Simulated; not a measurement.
# EuBe, PBEsol: a self-consistent calculation at fixed positions

Program: an electronic-structure code (development build), plane waves with its own PAW datasets. The cell is a known structure type with other elements put in, at an estimated volume. It was generated, and needn't be a real material.

## Input

Lengths are in Å, energies in eV and positions fractional. Keys for the starting density, mixing and convergence are left out.

```yaml
crystal:
  lattice:
    - [0.0, 2.58375, 2.58375]
    - [2.58375, 0.0, 2.58375]
    - [2.58375, 2.58375, 0.0]
  atoms:
    - { symbol: Eu, position: [0.0, 0.0, 0.0] }
    - { symbol: Be, position: [0.5, 0.5, 0.5] }
kpoints:
  mp_grid: { grid: [6, 6, 6], shift: [0.0, 0.0, 0.0] }
magnetization:
  spin_polarized: false
scf:
  occupations: { method: fermi_dirac }
  lower_state_search: "off"
hamiltonian:
  pseudopotentials: { kind: paw }
  xc: pbesol
basis:
  ecutwfc: 420
```

## Result

- Free energy: -8746.5345 eV per cell, -4373.2673 eV per atom (its zero depends on the PAW datasets)
- Energy extrapolated to zero smearing: -8746.1781 eV per cell
- Valence electrons: 19
- k-points at the start of the run: 16
- Spin: not polarised

Electrons near each atom are the smooth valence density's integral over a sphere (radii in Å: Eu 1.40, Be 1.31). The spheres may overlap, only waves up to 11 Å⁻¹ are summed, and the values aren't ionic charges.

| Atom | Electrons |
|---|---|
| Eu 1 | 15.04 |
| Be 2 | 2.05 |

Long-wave Fourier components of the smooth valence density, as its integral over the cell times exp(-iG·r), in electrons:

| h k l | d, Å | Re | Im |
|---|---|---|---|
| 0 0 1 | 2.983 | 8.96 | 0.00 |
| 0 1 0 | 2.983 | 8.96 | 0.00 |
| 1 0 0 | 2.983 | 8.96 | 0.00 |
| 1 1 1 | 2.983 | 8.96 | 0.00 |
| 0 1 1 | 2.584 | 8.56 | 0.00 |
| 1 0 1 | 2.584 | 8.56 | 0.00 |
| 1 1 0 | 2.584 | 8.56 | 0.00 |
| 0 1 -1 | 1.827 | 4.94 | 0.00 |
| 1 0 -1 | 1.827 | 4.94 | 0.00 |
| 1 1 2 | 1.827 | 4.94 | 0.00 |
| 1 -1 0 | 1.827 | 4.94 | 0.00 |
| 1 2 1 | 1.827 | 4.94 | 0.00 |
| 2 1 1 | 1.827 | 4.94 | 0.00 |
| 0 1 2 | 1.558 | 3.55 | 0.00 |

This state isn't known to be the ground state.
